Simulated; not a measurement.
# I6Rb2Pt, r2SCAN: a self-consistent calculation at fixed positions

Program: an electronic-structure code (development build), plane waves with its own PAW datasets. The cell is a known structure type with other elements put in, at an estimated volume. It was generated, and needn't be a real material.

## Input

Lengths are in Å, energies in eV and positions fractional. Keys for the starting density, mixing and convergence are left out.

```yaml
crystal:
  lattice:
    - [0.0, 5.521782, 5.521782]
    - [5.521782, 0.0, 5.521782]
    - [5.521782, 5.521782, 0.0]
  atoms:
    - { symbol: I, position: [0.2392, 0.2392, 0.7608] }
    - { symbol: I, position: [0.7608, 0.7608, 0.2392] }
    - { symbol: I, position: [0.7608, 0.2392, 0.2392] }
    - { symbol: I, position: [0.2392, 0.7608, 0.7608] }
    - { symbol: I, position: [0.2392, 0.7608, 0.2392] }
    - { symbol: I, position: [0.7608, 0.2392, 0.7608] }
    - { symbol: Rb, position: [0.25, 0.25, 0.25] }
    - { symbol: Rb, position: [0.75, 0.75, 0.75] }
    - { symbol: Pt, position: [0.0, 0.0, 0.0] }
kpoints:
  mp_grid: { grid: [3, 3, 3], shift: [0.0, 0.0, 0.0] }
magnetization:
  spin_polarized: false
scf:
  occupations: { method: gaussian, width: 0.0102 }
  lower_state_search: "off"
hamiltonian:
  pseudopotentials: { kind: paw }
  xc: r2scan
basis:
  ecutwfc: 500
```

## Result

- Free energy: -64269.0122 eV per cell, -7141.0014 eV per atom (its zero depends on the PAW datasets)
- Energy extrapolated to zero smearing: -64269.0122 eV per cell
- Valence electrons: 138
- k-points at the start of the run: 4
- Spin: not polarised

Electrons near each atom are the smooth valence density's integral over a sphere (radii in Å: I 1.40, Rb 1.40, Pt 1.40). The spheres may overlap, only waves up to 11 Å⁻¹ are summed, and the values aren't ionic charges.

| Atom | Electrons |
|---|---|
| I 1 | 15.12 |
| I 2 | 15.12 |
| I 3 | 15.12 |
| I 4 | 15.12 |
| I 5 | 15.12 |
| I 6 | 15.12 |
| Rb 7 | 7.45 |
| Rb 8 | 7.45 |
| Pt 9 | 17.08 |

Long-wave Fourier components of the smooth valence density, as its integral over the cell times exp(-iG·r), in electrons:

| h k l | d, Å | Re | Im |
|---|---|---|---|
| 0 0 1 | 6.376 | 22.0 | 0.00 |
| 0 1 0 | 6.376 | 22.0 | 0.00 |
| 1 0 0 | 6.376 | 22.0 | 0.00 |
| 1 1 1 | 6.376 | 22.0 | 0.00 |
| 0 1 1 | 5.522 | 30.4 | 0.00 |
| 1 0 1 | 5.522 | 30.4 | 0.00 |
| 1 1 0 | 5.522 | 30.4 | 0.00 |
| 0 1 -1 | 3.905 | -0.31 | 0.00 |
| 1 0 -1 | 3.905 | -0.31 | 0.00 |
| 1 1 2 | 3.905 | -0.31 | 0.00 |
| 1 2 1 | 3.905 | -0.31 | 0.00 |
| 1 -1 0 | 3.905 | -0.31 | 0.00 |
| 2 1 1 | 3.905 | -0.31 | 0.00 |
| 0 1 2 | 3.330 | 10.4 | 0.00 |

This state isn't known to be the ground state.
